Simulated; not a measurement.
# In3Tb3Au3, PBE: a self-consistent calculation at fixed positions

Program: an electronic-structure code (development build), plane waves with its own PAW datasets. The cell is disordered. It was generated, and needn't be a real material.

## Input

Lengths are in Å, energies in eV and positions fractional. Keys for the starting density, mixing and convergence are left out.

```yaml
crystal:
  lattice:
    - [7.136977, 0.140837, 0.892766]
    - [1.326156, 5.404261, 0.403237]
    - [-1.150304, -0.736012, 5.78628]
  atoms:
    - { symbol: In, position: [0.366746, 0.243755, 0.091254] }
    - { symbol: In, position: [0.580287, 0.502352, 0.89476] }
    - { symbol: In, position: [0.994764, 0.371606, 0.827363] }
    - { symbol: Tb, position: [0.752635, 0.942622, 0.885901] }
    - { symbol: Tb, position: [0.189501, 0.749442, 0.667076] }
    - { symbol: Tb, position: [0.996027, 0.254191, 0.316708] }
    - { symbol: Au, position: [0.50439, 0.654714, 0.334055] }
    - { symbol: Au, position: [0.663357, 0.040521, 0.383002] }
    - { symbol: Au, position: [0.354524, 0.189295, 0.63231] }
kpoints:
  mp_grid: { grid: [3, 4, 3], shift: [0.0, 0.5, 0.5] }
magnetization:
  spin_polarized: false
scf:
  occupations: { method: fermi_dirac }
  lower_state_search: "off"
hamiltonian:
  pseudopotentials: { kind: paw }
  xc: pbe
basis:
  ecutwfc: 420
```

## Result

- Free energy: -86059.3237 eV per cell, -9562.1471 eV per atom (its zero depends on the PAW datasets)
- Energy extrapolated to zero smearing: -86058.0380 eV per cell
- Valence electrons: 153
- k-points at the start of the run: 18
- Spin: not polarised

Electrons near each atom are the smooth valence density's integral over a sphere (radii in Å: In 1.40, Tb 1.40, Au 1.40). The spheres may overlap, only waves up to 11 Å⁻¹ are summed, and the values aren't ionic charges.

| Atom | Electrons |
|---|---|
| In 1 | 11.62 |
| In 2 | 11.64 |
| In 3 | 11.68 |
| Tb 4 | 16.93 |
| Tb 5 | 16.89 |
| Tb 6 | 16.89 |
| Au 7 | 17.80 |
| Au 8 | 17.93 |
| Au 9 | 17.99 |

Long-wave Fourier components of the smooth valence density, as the integral over the cell of the density times exp(-iG·r), in electrons:

| h k l | d, Å | Re | Im |
|---|---|---|---|
| 1 0 0 | 6.930 | -19.5 | 0.64 |
| 0 0 1 | 5.910 | -11.2 | 7.32 |
| 0 1 0 | 5.365 | 9.16 | -18.4 |
| 1 1 0 | 4.900 | -8.02 | 4.67 |
| 1 0 -1 | 4.613 | -9.92 | 3.71 |
| 1 0 1 | 4.389 | 16.5 | 23.6 |
| 0 1 -1 | 4.139 | -0.28 | -1.60 |
| 1 1 -1 | 3.990 | 13.5 | 7.03 |
| 0 1 1 | 3.825 | -19.0 | -3.78 |
| 1 -1 0 | 3.794 | 4.91 | 26.2 |
| 1 1 1 | 3.587 | -20.6 | 1.65 |
| 2 0 0 | 3.465 | 6.41 | -5.59 |
| 2 1 0 | 3.330 | -9.54 | -14.5 |
| 1 -1 1 | 3.235 | 40.1 | -9.45 |

This state isn't known to be the ground state. Spin polarisation was switched off, and a magnetic state may lie much lower.
